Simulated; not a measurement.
# W2C2, r2SCANh: a self-consistent calculation at fixed positions

Program: an electronic-structure code (development build), plane waves with its own PAW datasets. The cell is strained, with displaced atoms. It was generated, and needn't be a real material.

## Input

Lengths are in Å, energies in eV and positions fractional. Keys for the starting density, mixing and convergence are left out.

```yaml
crystal:
  lattice:
    - [2.926656, 0.008972, -0.000648]
    - [-1.455558, 2.498116, 0.004676]
    - [-0.001266, 0.009817, 5.7184]
  atoms:
    - { symbol: W, position: [0.044976, 0.042997, 0.98168] }
    - { symbol: W, position: [0.916361, 0.961193, 0.494457] }
    - { symbol: C, position: [0.648307, 0.343277, 0.252963] }
    - { symbol: C, position: [0.684849, 0.363901, 0.721631] }
kpoints:
  mp_grid: { grid: [5, 5, 2], shift: [0, 0, 0] }
magnetization:
  spin_polarized: false
scf:
  occupations: { method: gaussian, width: 0.0329 }
hamiltonian:
  pseudopotentials: { kind: paw }
  xc: r2scanh
basis:
  ecutwfc: 500
```

## Result

The hybrid ran on the mesh above. Its free energy and density were then corrected to a 7×7×3 mesh, by adding the change that an r2SCAN run showed between the two meshes.

- Free energy: -21294.1781 eV per cell, -5323.5445 eV per atom (its zero depends on the PAW datasets)
- Valence electrons: 36
- k-points at the start of the run: 26
- Spin: not polarised

Electrons near each atom are the smooth valence density's integral over a sphere (radii in Å: W 1.40, C 1.06). The spheres may overlap, only waves up to 11 Å⁻¹ are summed, and the values aren't ionic charges.

| Atom | Electrons |
|---|---|
| W 1 | 12.76 |
| W 2 | 13.21 |
| C 3 | 4.06 |
| C 4 | 4.21 |

Long-wave Fourier components of the smooth valence density, as its integral over the cell times exp(-iG·r), in electrons:

| h k l | d, Å | Re | Im |
|---|---|---|---|
| 0 0 1 | 5.718 | -0.76 | 0.86 |
| 0 0 2 | 2.859 | 9.25 | 1.36 |
| 1 0 0 | 2.533 | 8.77 | 4.61 |
| 1 -1 0 | 2.520 | 9.91 | -1.93 |
| 0 1 0 | 2.503 | 8.80 | -3.08 |
| 1 0 1 | 2.317 | 0.56 | -3.55 |
| 1 0 -1 | 2.315 | 0.44 | -5.07 |
| 1 -1 -1 | 2.308 | 0.32 | -1.43 |
| 1 -1 1 | 2.304 | 0.28 | -0.89 |
| 0 1 1 | 2.296 | 0.22 | -2.06 |
| 0 1 -1 | 2.290 | 0.11 | -2.50 |
| 0 0 3 | 1.906 | 0.49 | 0.99 |
| 1 0 2 | 1.897 | 7.67 | 0.08 |
| 1 0 -2 | 1.895 | 6.81 | -2.10 |

This state isn't known to be the ground state.
